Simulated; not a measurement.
# CrSe2Li, PBEsol: a self-consistent calculation at fixed positions

Program: an electronic-structure code (development build), plane waves with its own PAW datasets. The cell is a slab in vacuum. It was generated, and needn't be a real material.

## Input

Lengths are in Å, energies in eV and positions fractional. Keys for the starting density, mixing and convergence are left out.

```yaml
crystal:
  lattice:
    - [3.474837, 0.0, 0.0]
    - [1.823106, 2.999188, 0.0]
    - [0.0, 0.0, 21.5753596]
  atoms:
    - { symbol: Cr, position: [0.004641, 0.950016, 0.55321947] }
    - { symbol: Se, position: [0.400771, 0.215988, 0.60603206] }
    - { symbol: Se, position: [0.70769, 0.67784, 0.48549011] }
    - { symbol: Li, position: [0.070556, 0.003904, 0.39396794] }
kpoints:
  mp_grid: { grid: [6, 6, 1], shift: [0.5, 0.0, 0.0] }
magnetization:
  spin_polarized: false
scf:
  occupations: { method: fermi_dirac }
  lower_state_search: "off"
hamiltonian:
  pseudopotentials: { kind: paw }
  xc: pbesol
efield:
  axis: 3
  dipole_correction: true
basis:
  ecutwfc: 420
```

## Result

- Free energy: -14401.0601 eV per cell, -3600.2650 eV per atom (its zero depends on the PAW datasets)
- Energy extrapolated to zero smearing: -14400.9749 eV per cell
- Valence electrons: 49
- k-points at the start of the run: 18
- Spin: not polarised

Electrons near each atom are the smooth valence density's integral over a sphere (radii in Å: Cr 1.40, Se 1.40, Li 1.40). The spheres may overlap, only waves up to 11 Å⁻¹ are summed, and the values aren't ionic charges.

| Atom | Electrons |
|---|---|
| Cr 1 | 14.03 |
| Se 2 | 15.34 |
| Se 3 | 15.16 |
| Li 4 | 2.39 |

Long-wave Fourier components of the smooth valence density, as its integral over the cell times exp(-iG·r), in electrons:

| h k l | d, Å | Re | Im |
|---|---|---|---|
| 0 0 1 | 21.575 | -43.7 | 11.1 |
| 0 0 2 | 10.788 | 30.1 | -17.9 |
| 0 0 3 | 7.192 | -14.0 | 18.0 |
| 0 0 4 | 5.394 | 1.43 | -12.1 |
| 0 0 5 | 4.315 | 4.35 | 3.33 |
| 0 0 6 | 3.596 | -3.41 | 4.51 |
| 0 0 7 | 3.082 | -1.45 | -8.99 |
| 1 1 0 | 3.044 | -5.73 | 2.00 |
| 1 1 1 | 3.014 | -1.80 | -2.73 |
| 1 1 -1 | 3.014 | 11.3 | 1.77 |
| 0 1 0 | 2.999 | 8.30 | 2.03 |
| 0 1 1 | 2.971 | -0.46 | -0.37 |
| 0 1 -1 | 2.971 | -13.4 | -7.77 |
| 1 0 0 | 2.969 | -0.66 | 3.13 |

This state isn't known to be the ground state.
